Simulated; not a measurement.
# Ca16S15, PBE: a self-consistent calculation at fixed positions

Program: an electronic-structure code (development build), plane waves with its own PAW datasets. The cell is a crystal's, with a point defect. It was generated, and needn't be a real material.

## Input

Lengths are in Å, energies in eV and positions fractional. Keys for the starting density, mixing and convergence are left out.

```yaml
crystal:
  lattice:
    - [-5.71025551, 5.71025551, 5.71025551]
    - [5.71025551, -5.71025551, 5.71025551]
    - [5.71025551, 5.71025551, -5.71025551]
  atoms:
    - { symbol: Ca, position: [0.0, 0.0, 0.0], spin: 0.1667 }
    - { symbol: Ca, position: [0.0, 0.25, 0.75], spin: 0.1667 }
    - { symbol: Ca, position: [0.0, 0.5, 0.5] }
    - { symbol: Ca, position: [0.0, 0.75, 0.25] }
    - { symbol: Ca, position: [0.25, 0.0, 0.75], spin: 0.1667 }
    - { symbol: Ca, position: [0.25, 0.25, 0.5] }
    - { symbol: Ca, position: [0.25, 0.5, 0.25], spin: 0.1667 }
    - { symbol: Ca, position: [0.25, 0.75, 0.0] }
    - { symbol: Ca, position: [0.5, 0.0, 0.5] }
    - { symbol: Ca, position: [0.5, 0.25, 0.25], spin: 0.1667 }
    - { symbol: Ca, position: [0.5, 0.5, 0.0], spin: 0.1667 }
    - { symbol: Ca, position: [0.5, 0.75, 0.75] }
    - { symbol: Ca, position: [0.75, 0.0, 0.25] }
    - { symbol: Ca, position: [0.75, 0.25, 0.0] }
    - { symbol: Ca, position: [0.75, 0.5, 0.75] }
    - { symbol: Ca, position: [0.75, 0.75, 0.5] }
    - { symbol: S, position: [0.5, 0.5, 0.5] }
    - { symbol: S, position: [0.5, 0.75, 0.25] }
    - { symbol: S, position: [0.5, 0.0, 0.0] }
    - { symbol: S, position: [0.5, 0.25, 0.75] }
    - { symbol: S, position: [0.75, 0.5, 0.25] }
    - { symbol: S, position: [0.75, 0.75, 0.0] }
    - { symbol: S, position: [0.75, 0.0, 0.75] }
    - { symbol: S, position: [0.75, 0.25, 0.5] }
    - { symbol: S, position: [0.0, 0.5, 0.0] }
    - { symbol: S, position: [0.0, 0.75, 0.75] }
    - { symbol: S, position: [0.0, 0.0, 0.5] }
    - { symbol: S, position: [0.0, 0.25, 0.25] }
    - { symbol: S, position: [0.25, 0.5, 0.75] }
    - { symbol: S, position: [0.25, 0.75, 0.5] }
    - { symbol: S, position: [0.25, 0.0, 0.25] }
kpoints:
  mp_grid: { grid: [3, 3, 3], shift: [0.5, 0.5, 0.5] }
magnetization:
  spin_polarized: true
scf:
  occupations: { method: fermi_dirac, width: 0.0989 }
hamiltonian:
  pseudopotentials: { kind: paw }
  xc: pbe
basis:
  ecutwfc: 420
total_charge: 1
```

## Result

- Free energy: -42673.0313 eV per cell, -1376.5494 eV per atom (its zero depends on the PAW datasets)
- Energy extrapolated to zero smearing: -42673.0290 eV per cell
- Valence electrons: 249
- k-points at the start of the run: 4
- Spin: collinear

Electrons near each atom are the smooth valence density's integral over a sphere (radii in Å: Ca 1.40, S 1.32). The spheres may overlap, only waves up to 11 Å⁻¹ are summed, and the values aren't ionic charges. The spin moments are the program's own, from other spheres that don't overlap.

| Atom | Electrons | Spin moment, μB |
|---|---|---|
| Ca 1 | 8.42 | 0.02 |
| Ca 2 | 8.42 | 0.02 |
| Ca 3 | 8.44 | 0.00 |
| Ca 4 | 8.44 | 0.00 |
| Ca 5 | 8.42 | 0.02 |
| Ca 6 | 8.44 | 0.00 |
| Ca 7 | 8.42 | 0.02 |
| Ca 8 | 8.44 | 0.00 |
| Ca 9 | 8.44 | 0.00 |
| Ca 10 | 8.42 | 0.02 |
| Ca 11 | 8.42 | 0.02 |
| Ca 12 | 8.44 | 0.00 |
| Ca 13 | 8.44 | 0.00 |
| Ca 14 | 8.44 | 0.00 |
| Ca 15 | 8.44 | 0.00 |
| Ca 16 | 8.44 | 0.00 |
| S 17 | 5.38 | 0.01 |
| S 18 | 5.38 | 0.01 |
| S 19 | 5.38 | 0.01 |
| S 20 | 5.38 | 0.01 |
| S 21 | 5.38 | 0.01 |
| S 22 | 5.38 | 0.00 |
| S 23 | 5.38 | 0.01 |
| S 24 | 5.38 | 0.00 |
| S 25 | 5.38 | 0.01 |
| S 26 | 5.38 | 0.01 |
| S 27 | 5.38 | 0.01 |
| S 28 | 5.38 | 0.01 |
| S 29 | 5.38 | 0.01 |
| S 30 | 5.38 | 0.00 |
| S 31 | 5.38 | 0.01 |

Long-wave Fourier components of the smooth valence density, as its integral over the cell times exp(-iG·r), in electrons:

| h k l | d, Å | Re | Im |
|---|---|---|---|
| 0 0 1 | 8.075 | -5.57 | 0.00 |
| 0 1 0 | 8.075 | 0.00 | 5.57 |
| 0 1 -1 | 8.075 | 0.00 | 5.57 |
| 1 0 0 | 8.075 | 0.00 | 5.57 |
| 1 0 -1 | 8.075 | 0.00 | 5.57 |
| 1 -1 0 | 8.075 | -5.57 | 0.00 |
| 1 1 -1 | 5.710 | 5.06 | 0.00 |
| 1 -1 1 | 5.710 | -5.06 | 0.00 |
| 1 -1 -1 | 5.710 | -5.06 | 0.00 |
| 0 1 1 | 4.662 | 0.00 | 4.51 |
| 0 1 -2 | 4.662 | 0.00 | 4.51 |
| 0 2 -1 | 4.662 | 4.51 | 0.00 |
| 1 0 1 | 4.662 | 0.00 | 4.51 |
| 1 0 -2 | 4.662 | 0.00 | 4.51 |

This state isn't known to be the ground state.
